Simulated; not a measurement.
# Br8Na6Mn, LDA: a self-consistent calculation at fixed positions

Program: an electronic-structure code (development build), plane waves with its own PAW datasets. The cell is a known structure type with other elements put in, at an estimated volume. It was generated, and needn't be a real material.

## Input

Lengths are in Å, energies in eV and positions fractional. Keys for the starting density, mixing and convergence are left out.

```yaml
crystal:
  lattice:
    - [0.0, 5.891353, 5.891353]
    - [5.891353, 0.0, 5.891353]
    - [5.891353, 5.891353, 0.0]
  atoms:
    - { symbol: Br, position: [0.25, 0.25, 0.25] }
    - { symbol: Br, position: [0.75, 0.75, 0.75] }
    - { symbol: Na, position: [0.5, 0.0, 0.0] }
    - { symbol: Na, position: [0.5, 0.0, 0.5] }
    - { symbol: Na, position: [0.0, 0.5, 0.5] }
    - { symbol: Na, position: [0.0, 0.5, 0.0] }
    - { symbol: Na, position: [0.5, 0.5, 0.0] }
    - { symbol: Na, position: [0.0, 0.0, 0.5] }
    - { symbol: Br, position: [0.7713, 0.2287, 0.2287] }
    - { symbol: Br, position: [0.2287, 0.7713, 0.2287] }
    - { symbol: Br, position: [0.2287, 0.7713, 0.7713] }
    - { symbol: Br, position: [0.7713, 0.2287, 0.7713] }
    - { symbol: Br, position: [0.2287, 0.2287, 0.7713] }
    - { symbol: Br, position: [0.7713, 0.7713, 0.2287] }
    - { symbol: Mn, position: [0.0, 0.0, 0.0] }
kpoints:
  mp_grid: { grid: [3, 3, 3], shift: [0.0, 0.0, 0.0] }
magnetization:
  spin_polarized: false
scf:
  occupations: { method: fermi_dirac }
  lower_state_search: "off"
hamiltonian:
  pseudopotentials: { kind: paw }
  xc: lda
basis:
  ecutwfc: 420
```

## Result

- Free energy: -34209.5568 eV per cell, -2280.6371 eV per atom (its zero depends on the PAW datasets)
- Energy extrapolated to zero smearing: -34209.4021 eV per cell
- Valence electrons: 125
- k-points at the start of the run: 4
- Spin: not polarised

Electrons near each atom are the smooth valence density's integral over a sphere (radii in Å: Br 1.40, Na 1.40, Mn 1.40). The spheres may overlap, only waves up to 11 Å⁻¹ are summed, and the values aren't ionic charges.

| Atom | Electrons |
|---|---|
| Br 1 | 6.10 |
| Br 2 | 6.10 |
| Na 3 | 8.25 |
| Na 4 | 8.25 |
| Na 5 | 8.25 |
| Na 6 | 8.25 |
| Na 7 | 8.25 |
| Na 8 | 8.25 |
| Br 9 | 6.07 |
| Br 10 | 6.07 |
| Br 11 | 6.07 |
| Br 12 | 6.07 |
| Br 13 | 6.07 |
| Br 14 | 6.07 |
| Mn 15 | 14.02 |

Long-wave Fourier components of the smooth valence density, as its integral over the cell times exp(-iG·r), in electrons:

| h k l | d, Å | Re | Im |
|---|---|---|---|
| 0 0 1 | 6.803 | 18.5 | 0.00 |
| 0 1 0 | 6.803 | 18.5 | 0.00 |
| 1 0 0 | 6.803 | 18.5 | 0.00 |
| 1 1 1 | 6.803 | 18.5 | 0.00 |
| 0 1 1 | 5.891 | -2.33 | 0.00 |
| 1 0 1 | 5.891 | -2.33 | 0.00 |
| 1 1 0 | 5.891 | -2.33 | 0.00 |
| 0 1 -1 | 4.166 | -2.01 | 0.00 |
| 1 0 -1 | 4.166 | -2.01 | 0.00 |
| 1 1 2 | 4.166 | -2.01 | 0.00 |
| 1 2 1 | 4.166 | -2.01 | 0.00 |
| 1 -1 0 | 4.166 | -2.01 | 0.00 |
| 2 1 1 | 4.166 | -2.01 | 0.00 |
| 0 1 2 | 3.553 | 10.3 | 0.00 |

This state isn't known to be the ground state.
